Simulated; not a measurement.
# F8Al4Ca2, BLYP: a self-consistent calculation at fixed positions

Program: an electronic-structure code (development build), plane waves with its own PAW datasets. The cell is a known structure type with other elements put in, at an estimated volume. It was generated, and needn't be a real material.

## Input

Lengths are in Å, energies in eV and positions fractional. Keys for the starting density, mixing and convergence are left out.

```yaml
crystal:
  lattice:
    - [5.840261, 0.0, 0.0]
    - [0.0, 3.955211, 0.0]
    - [-1.460948, 0.0, 7.271703]
  atoms:
    - { symbol: F, position: [0.6377, 0.25, 0.0746] }
    - { symbol: F, position: [0.3623, 0.75, 0.9254] }
    - { symbol: F, position: [0.1361, 0.25, 0.0713] }
    - { symbol: F, position: [0.8639, 0.75, 0.9287] }
    - { symbol: Al, position: [0.3434, 0.25, 0.8882] }
    - { symbol: Al, position: [0.6566, 0.75, 0.1118] }
    - { symbol: Ca, position: [0.7309, 0.25, 0.4273] }
    - { symbol: Ca, position: [0.2691, 0.75, 0.5727] }
    - { symbol: F, position: [0.5472, 0.25, 0.6968] }
    - { symbol: F, position: [0.4528, 0.75, 0.3032] }
    - { symbol: F, position: [0.0612, 0.25, 0.6934] }
    - { symbol: F, position: [0.9388, 0.75, 0.3066] }
    - { symbol: Al, position: [0.8454, 0.25, 0.871] }
    - { symbol: Al, position: [0.1546, 0.75, 0.129] }
kpoints:
  mp_grid: { grid: [3, 5, 3], shift: [0.5, 0.0, 0.5] }
magnetization:
  spin_polarized: false
scf:
  occupations: { method: cold, width: 0.07 }
  lower_state_search: "off"
hamiltonian:
  pseudopotentials: { kind: paw }
  xc: blyp
basis:
  ecutwfc: 420
```

## Result

- Free energy: -12291.6659 eV per cell, -877.9761 eV per atom (its zero depends on the PAW datasets)
- Energy extrapolated to zero smearing: -12291.6654 eV per cell
- Valence electrons: 88
- k-points at the start of the run: 15
- Spin: not polarised

Electrons near each atom are the smooth valence density's integral over a sphere (radii in Å: F 0.96, Al 1.40, Ca 1.40). The spheres may overlap, only waves up to 11 Å⁻¹ are summed, and the values aren't ionic charges.

| Atom | Electrons |
|---|---|
| F 1 | 6.85 |
| F 2 | 6.85 |
| F 3 | 6.84 |
| F 4 | 6.84 |
| Al 5 | 3.05 |
| Al 6 | 3.05 |
| Ca 7 | 8.60 |
| Ca 8 | 8.60 |
| F 9 | 6.77 |
| F 10 | 6.77 |
| F 11 | 6.77 |
| F 12 | 6.77 |
| Al 13 | 2.80 |
| Al 14 | 2.80 |

Long-wave Fourier components of the smooth valence density, as its integral over the cell times exp(-iG·r), in electrons:

| h k l | d, Å | Re | Im |
|---|---|---|---|
| 0 0 1 | 7.272 | 5.35 | 0.00 |
| 1 0 0 | 5.726 | -2.19 | 0.00 |
| 1 0 -1 | 5.003 | -6.07 | 0.00 |
| 1 0 1 | 4.121 | 8.48 | 0.00 |
| 0 0 2 | 3.636 | 4.11 | 0.00 |
| 0 1 1 | 3.474 | 8.18 | 0.00 |
| 0 1 -1 | 3.474 | -8.18 | 0.00 |
| 1 0 -2 | 3.386 | 9.81 | 0.00 |
| 1 1 0 | 3.254 | 10.9 | 0.00 |
| 1 -1 0 | 3.254 | -10.9 | 0.00 |
| 1 1 -1 | 3.103 | -10.3 | 0.00 |
| 1 -1 -1 | 3.103 | 10.3 | 0.00 |
| 2 0 -1 | 2.863 | -0.23 | 0.00 |
| 2 0 0 | 2.863 | 1.85 | 0.00 |

This state isn't known to be the ground state.
